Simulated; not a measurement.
# Tb2Si4Pd4, r2SCAN +U: a self-consistent calculation at fixed positions

Program: an electronic-structure code (development build), plane waves with its own PAW datasets. The cell is a slab in vacuum. It was generated, and needn't be a real material.

## Input

Lengths are in Å, energies in eV and positions fractional. Keys for the starting density, mixing and convergence are left out.

```yaml
crystal:
  lattice:
    - [4.009387, 0.0, 0.0]
    - [0.099475, -4.086155, 0.0]
    - [0.0, 0.0, 25.63704095]
  symmetry: { detect: false, time_reversal: true }
  atoms:
    - { symbol: Tb, position: [0.292715, 0.328132, 0.43075456] }
    - { symbol: Tb, position: [0.854641, 0.812658, 0.62233781] }
    - { symbol: Si, position: [0.849415, 0.847825, 0.47558032] }
    - { symbol: Si, position: [0.285385, 0.330099, 0.66844848] }
    - { symbol: Si, position: [0.818772, 0.794211, 0.38599192] }
    - { symbol: Si, position: [0.318679, 0.311605, 0.57428057] }
    - { symbol: Pd, position: [0.330576, 0.789268, 0.3411074] }
    - { symbol: Pd, position: [0.826309, 0.301636, 0.52873074] }
    - { symbol: Pd, position: [0.844525, 0.306606, 0.33155152] }
    - { symbol: Pd, position: [0.301017, 0.835829, 0.52590265] }
kpoints:
  mp_grid: { grid: [5, 5, 1], shift: [0.5, 0.0, 0.0] }
magnetization:
  spin_polarized: false
scf:
  occupations: { method: fermi_dirac }
hamiltonian:
  pseudopotentials: { kind: paw }
  xc: r2scan
  hubbard:
    projectors: atomic
    sites:
      - { species: Pd, l: d, u_eff: 2.35 }
      - { species: Tb, l: f, u_eff: 6.41 }
efield:
  axis: 3
  dipole_correction: true
basis:
  ecutwfc: 500
```

## Result

- Free energy: -50403.5266 eV per cell, -5040.3527 eV per atom (its zero depends on the PAW datasets)
- Energy extrapolated to zero smearing: -50403.4429 eV per cell
- Valence electrons: 126
- k-points at the start of the run: 13
- Spin: not polarised

Electrons near each atom are the smooth valence density's integral over a sphere (radii in Å: Tb 1.40, Si 1.40, Pd 1.40). The spheres may overlap, only waves up to 11 Å⁻¹ are summed, and the values aren't ionic charges.

| Atom | Electrons |
|---|---|
| Tb 1 | 16.71 |
| Tb 2 | 16.66 |
| Si 3 | 4.00 |
| Si 4 | 3.10 |
| Si 5 | 3.92 |
| Si 6 | 3.98 |
| Pd 7 | 17.52 |
| Pd 8 | 17.85 |
| Pd 9 | 17.33 |
| Pd 10 | 17.85 |

Eigenvalues of the Hubbard occupation matrices (for one spin):

- Tb 1 4f: 0.01 0.01 0.01 1.00 1.00 1.00 1.00
- Tb 2 4f: 0.01 0.01 0.01 1.00 1.00 1.00 1.00
- Pd 7 4d: 0.95 0.97 0.97 0.98 0.98
- Pd 8 4d: 0.96 0.97 0.97 0.97 0.98
- Pd 9 4d: 0.96 0.96 0.97 0.98 0.98
- Pd 10 4d: 0.96 0.97 0.97 0.97 0.98

Long-wave Fourier components of the smooth valence density, as its integral over the cell times exp(-iG·r), in electrons:

| h k l | d, Å | Re | Im |
|---|---|---|---|
| 0 0 1 | 25.637 | -96.5 | -17.3 |
| 0 0 2 | 12.819 | 33.4 | 13.5 |
| 0 0 3 | 8.546 | 13.0 | 9.73 |
| 0 0 4 | 6.409 | -15.2 | -29.6 |
| 0 0 5 | 5.127 | -11.1 | 27.2 |
| 0 0 6 | 4.273 | 29.7 | -7.45 |
| 0 1 0 | 4.086 | -0.01 | -0.35 |
| 0 1 1 | 4.035 | -10.2 | 8.15 |
| 0 1 -1 | 4.035 | 9.32 | -4.82 |
| 1 0 0 | 4.008 | 8.64 | -4.34 |
| 1 0 1 | 3.960 | -15.3 | 11.0 |
| 1 0 -1 | 3.960 | 3.79 | 0.44 |
| 0 1 2 | 3.893 | 15.6 | -15.3 |
| 0 1 -2 | 3.893 | -13.7 | 4.09 |

This state isn't known to be the ground state.
